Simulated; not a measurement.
# Mg2HBrO2, r2SCAN: a self-consistent calculation at fixed positions

Program: an electronic-structure code (development build), plane waves with its own PAW datasets. The cell is a known structure type with other elements put in, at an estimated volume. It was generated, and needn't be a real material.

## Input

Lengths are in Å, energies in eV and positions fractional. Keys for the starting density, mixing and convergence are left out.

```yaml
crystal:
  lattice:
    - [3.686366, 0.0, 0.0]
    - [-1.843183, 3.192491, 0.0]
    - [-1.843183, 1.064164, 8.443648]
  atoms:
    - { symbol: Mg, position: [0.7475, 0.2525, 0.2425] }
    - { symbol: Mg, position: [0.2525, 0.7475, 0.7575] }
    - { symbol: H, position: [0.5, 0.5, 0.5] }
    - { symbol: Br, position: [0.0, 0.0, 0.0] }
    - { symbol: O, position: [0.439, 0.561, 0.317] }
    - { symbol: O, position: [0.561, 0.439, 0.683] }
kpoints:
  mp_grid: { grid: [6, 6, 2], shift: [0.5, 0.5, 0.5] }
magnetization:
  spin_polarized: false
scf:
  occupations: { method: fermi_dirac }
  lower_state_search: "off"
hamiltonian:
  pseudopotentials: { kind: paw }
  xc: r2scan
basis:
  ecutwfc: 500
```

## Result

- Free energy: -7803.3415 eV per cell, -1300.5569 eV per atom (its zero depends on the PAW datasets)
- Energy extrapolated to zero smearing: -7803.3415 eV per cell
- Valence electrons: 40
- k-points at the start of the run: 21
- Spin: not polarised

Electrons near each atom are the smooth valence density's integral over a sphere (radii in Å: Mg 1.40, H 0.66, Br 1.40, O 0.95). The spheres may overlap, only waves up to 11 Å⁻¹ are summed, and the values aren't ionic charges.

| Atom | Electrons |
|---|---|
| Mg 1 | 8.80 |
| Mg 2 | 8.80 |
| H 3 | 0.46 |
| Br 4 | 6.16 |
| O 5 | 5.60 |
| O 6 | 5.60 |

Long-wave Fourier components of the smooth valence density, as its integral over the cell times exp(-iG·r), in electrons:

| h k l | d, Å | Re | Im |
|---|---|---|---|
| 0 0 1 | 8.444 | 1.42 | 0.00 |
| 0 0 2 | 4.222 | -17.8 | 0.00 |
| 0 1 0 | 3.167 | -6.36 | 0.00 |
| 1 -1 -1 | 3.167 | -6.36 | 0.00 |
| 1 0 0 | 3.167 | -6.36 | 0.00 |
| 0 1 1 | 3.096 | -3.90 | 0.00 |
| 1 0 -1 | 3.096 | -3.90 | 0.00 |
| 1 -1 0 | 3.096 | -3.90 | 0.00 |
| 0 1 -1 | 2.851 | 17.1 | 0.00 |
| 1 0 1 | 2.851 | 17.1 | 0.00 |
| 1 -1 -2 | 2.851 | 17.1 | 0.00 |
| 0 0 3 | 2.814 | 8.56 | 0.00 |
| 0 1 2 | 2.701 | 3.71 | 0.00 |
| 1 -1 1 | 2.701 | 3.71 | 0.00 |

This state isn't known to be the ground state.
